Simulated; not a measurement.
# O4In2Ag2, a composed functional: a self-consistent calculation at fixed positions

Program: an electronic-structure code (development build), plane waves with its own PAW datasets. The cell is strained, with displaced atoms. It was generated, and needn't be a real material.

## Input

Lengths are in Å, energies in eV and positions fractional. Keys for the starting density, mixing and convergence are left out.

```yaml
crystal:
  lattice:
    - [1.629869, 2.842353, 0.01802]
    - [-1.606269, 2.828727, 0.003036]
    - [0.056726, 0.046024, 12.451117]
  atoms:
    - { symbol: O, position: [0.322469, 0.362638, 0.087051] }
    - { symbol: O, position: [0.6494, 0.648264, 0.567615] }
    - { symbol: O, position: [0.295799, 0.347182, 0.409019] }
    - { symbol: O, position: [0.663841, 0.643774, 0.89893] }
    - { symbol: In, position: [0.957603, 0.01357, 0.965366] }
    - { symbol: In, position: [0.978152, 0.982949, 0.498656] }
    - { symbol: Ag, position: [0.348414, 0.312102, 0.228983] }
    - { symbol: Ag, position: [0.572147, 0.666605, 0.744037] }
kpoints:
  mp_grid: { grid: [4, 4, 1], shift: [0, 0, 0] }
magnetization:
  spin_polarized: false
scf:
  occupations: { method: fermi_dirac }
hamiltonian:
  pseudopotentials: { kind: paw }
  xc: { exchange: pbe, correlation: pbe, exx: { coeff: 0.194 } }
basis:
  ecutwfc: 420
```

## Result

The hybrid ran on the mesh above. Its free energy and density were then corrected to a 6×6×2 mesh, by adding the change that a PBE run showed between the two meshes.

- Free energy: -28650.6311 eV per cell, -3581.3289 eV per atom (its zero depends on the PAW datasets)
- Valence electrons: 88
- k-points at the start of the run: 10
- Spin: not polarised

Electrons near each atom are the smooth valence density's integral over a sphere (radii in Å: O 0.95, In 1.40, Ag 1.40). The spheres may overlap, only waves up to 11 Å⁻¹ are summed, and the values aren't ionic charges.

| Atom | Electrons |
|---|---|
| O 1 | 5.74 |
| O 2 | 5.77 |
| O 3 | 5.69 |
| O 4 | 5.86 |
| In 5 | 11.74 |
| In 6 | 11.88 |
| Ag 7 | 18.44 |
| Ag 8 | 18.21 |

Long-wave Fourier components of the smooth valence density, as the integral over the cell of the density times exp(-iG·r), in electrons:

| h k l | d, Å | Re | Im |
|---|---|---|---|
| 0 0 1 | 12.450 | 0.85 | 2.31 |
| 0 0 2 | 6.225 | -1.95 | 0.35 |
| 0 0 3 | 4.150 | -8.90 | 3.75 |
| 0 0 4 | 3.113 | 26.8 | 12.4 |
| 1 1 0 | 2.835 | 1.17 | 0.28 |
| 1 0 0 | 2.821 | -11.8 | -2.46 |
| 0 1 0 | 2.800 | -6.95 | -0.43 |
| 1 1 1 | 2.769 | 29.2 | 11.7 |
| 1 1 -1 | 2.760 | -29.5 | -7.08 |
| 1 0 1 | 2.758 | -23.8 | -3.80 |
| 1 0 -1 | 2.744 | 21.9 | 2.53 |
| 0 1 -1 | 2.735 | 27.0 | -3.46 |
| 0 1 1 | 2.730 | -28.2 | -3.22 |
| 1 1 2 | 2.587 | 16.4 | 7.04 |

This state isn't known to be the ground state.
